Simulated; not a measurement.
# Ga2Se4Tl2, r2SCAN: a self-consistent calculation at fixed positions

Program: an electronic-structure code (development build), plane waves with its own PAW datasets. The cell is a known structure type with other elements put in, at an estimated volume, with no exact symmetry. It was generated, and needn't be a real material.

## Input

Lengths are in Å, energies in eV and positions fractional. Keys for the starting density, mixing and convergence are left out.

```yaml
crystal:
  lattice:
    - [0.10345184, -0.03940975, 6.68194695]
    - [4.24126136, -4.11649494, 3.42867697]
    - [4.00847591, 3.98716133, -3.30165756]
  atoms:
    - { symbol: Ga, position: [0.762552, 0.494124, 0.507892] }
    - { symbol: Ga, position: [0.25624, 0.498831, 0.501479] }
    - { symbol: Se, position: [0.680623, 0.49561, 0.845233] }
    - { symbol: Se, position: [0.172378, 0.155193, 0.502586] }
    - { symbol: Se, position: [0.319119, 0.507314, 0.157711] }
    - { symbol: Se, position: [0.828951, 0.835845, 0.499958] }
    - { symbol: Tl, position: [0.238654, 0.009553, 0.992631] }
    - { symbol: Tl, position: [0.75856, 0.995787, 0.998159] }
kpoints:
  mp_grid: { grid: [4, 3, 3], shift: [0.5, 0.5, 0.0] }
magnetization:
  spin_polarized: false
scf:
  occupations: { method: fermi_dirac }
  lower_state_search: "off"
hamiltonian:
  pseudopotentials: { kind: paw }
  xc: r2scan
basis:
  ecutwfc: 500
```

## Result

- Free energy: -52415.0129 eV per cell, -6551.8766 eV per atom (its zero depends on the PAW datasets)
- Energy extrapolated to zero smearing: -52415.0127 eV per cell
- Valence electrons: 116
- k-points at the start of the run: 18
- Spin: not polarised

Electrons near each atom are the smooth valence density's integral over a sphere (radii in Å: Ga 1.40, Se 1.40, Tl 1.40). The spheres may overlap, only waves up to 11 Å⁻¹ are summed, and the values aren't ionic charges.

| Atom | Electrons |
|---|---|
| Ga 1 | 11.82 |
| Ga 2 | 11.80 |
| Se 3 | 14.97 |
| Se 4 | 14.95 |
| Se 5 | 14.95 |
| Se 6 | 14.96 |
| Tl 7 | 11.13 |
| Tl 8 | 11.12 |

Long-wave Fourier components of the smooth valence density, as its integral over the cell times exp(-iG·r), in electrons:

| h k l | d, Å | Re | Im |
|---|---|---|---|
| 0 1 0 | 5.856 | -14.8 | -0.17 |
| 0 0 1 | 5.675 | -14.3 | 1.35 |
| 1 1 0 | 5.269 | -0.68 | -0.43 |
| 1 1 -1 | 5.171 | -0.47 | 0.43 |
| 1 0 0 | 5.115 | 3.11 | -0.08 |
| 1 0 -1 | 5.114 | 2.03 | 0.07 |
| 0 1 1 | 4.122 | 11.6 | 0.04 |
| 0 1 -1 | 4.030 | 9.47 | -0.26 |
| 2 1 -1 | 3.340 | 12.4 | 2.39 |
| 1 2 0 | 3.295 | -34.8 | -0.99 |
| 1 2 -1 | 3.247 | 33.2 | 1.33 |
| 1 1 1 | 3.215 | 34.9 | -0.23 |
| 1 -1 -1 | 3.204 | -33.6 | 0.29 |
| 1 -1 0 | 3.182 | 32.2 | -0.55 |

This state isn't known to be the ground state.
